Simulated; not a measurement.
# V2Rb2I6, a composed functional: a self-consistent calculation at fixed positions

Program: an electronic-structure code (development build), plane waves with its own PAW datasets. The cell is a known structure type with other elements put in, then strained and with its atoms displaced. It was generated, and needn't be a real material.

## Input

Lengths are in Å, energies in eV and positions fractional. Keys for the starting density, mixing and convergence are left out.

```yaml
crystal:
  lattice:
    - [8.114335, 0.065175, 0.080977]
    - [-4.000725, 6.960098, -0.041272]
    - [0.068647, -0.000767, 6.645949]
  atoms:
    - { symbol: V, position: [0.992726, 0.99384, 0.011154] }
    - { symbol: V, position: [0.003722, 0.997169, 0.505264] }
    - { symbol: Rb, position: [0.317051, 0.657331, 0.739924] }
    - { symbol: Rb, position: [0.670922, 0.350554, 0.237201] }
    - { symbol: I, position: [0.169458, 0.323181, 0.248157] }
    - { symbol: I, position: [0.831155, 0.164169, 0.754667] }
    - { symbol: I, position: [0.673293, 0.834721, 0.24984] }
    - { symbol: I, position: [0.854778, 0.674597, 0.739533] }
    - { symbol: I, position: [0.162513, 0.836812, 0.235457] }
    - { symbol: I, position: [0.331853, 0.155267, 0.752537] }
kpoints:
  mp_grid: { grid: [3, 3, 3], shift: [0.0, 0.0, 0.5] }
magnetization:
  spin_polarized: false
scf:
  occupations: { method: fermi_dirac }
  lower_state_search: "off"
hamiltonian:
  pseudopotentials: { kind: paw }
  xc: { exchange: slater, correlation: pbe }
basis:
  ecutwfc: 420
```

## Result

- Free energy: -55705.7642 eV per cell, -5570.5764 eV per atom (its zero depends on the PAW datasets)
- Energy extrapolated to zero smearing: -55705.4747 eV per cell
- Valence electrons: 146
- k-points at the start of the run: 14
- Spin: not polarised

Electrons near each atom are the smooth valence density's integral over a sphere (radii in Å: V 1.40, Rb 1.40, I 1.40). The spheres may overlap, only waves up to 11 Å⁻¹ are summed, and the values aren't ionic charges.

| Atom | Electrons |
|---|---|
| V 1 | 11.91 |
| V 2 | 11.88 |
| Rb 3 | 7.41 |
| Rb 4 | 7.41 |
| I 5 | 15.07 |
| I 6 | 15.06 |
| I 7 | 15.07 |
| I 8 | 15.08 |
| I 9 | 15.08 |
| I 10 | 15.05 |

Long-wave Fourier components of the smooth valence density, as its integral over the cell times exp(-iG·r), in electrons:

| h k l | d, Å | Re | Im |
|---|---|---|---|
| 1 0 0 | 7.067 | 34.6 | -0.73 |
| 0 1 0 | 6.992 | 33.3 | 1.22 |
| 1 -1 0 | 6.968 | 31.7 | -3.16 |
| 0 0 1 | 6.645 | 1.36 | -0.39 |
| 1 0 1 | 4.884 | -10.7 | 0.73 |
| 1 -1 1 | 4.852 | 11.4 | -5.07 |
| 0 1 -1 | 4.818 | -10.4 | -1.29 |
| 0 1 1 | 4.816 | 12.9 | -0.52 |
| 1 0 -1 | 4.799 | 11.0 | -1.09 |
| 1 -1 -1 | 4.767 | -13.3 | 4.48 |
| 1 1 0 | 4.070 | 5.95 | 2.70 |
| 2 -1 0 | 4.056 | 5.44 | -2.40 |
| 1 -2 0 | 4.014 | 5.70 | -0.30 |
| 2 0 0 | 3.533 | -20.2 | 1.27 |

This state isn't known to be the ground state.
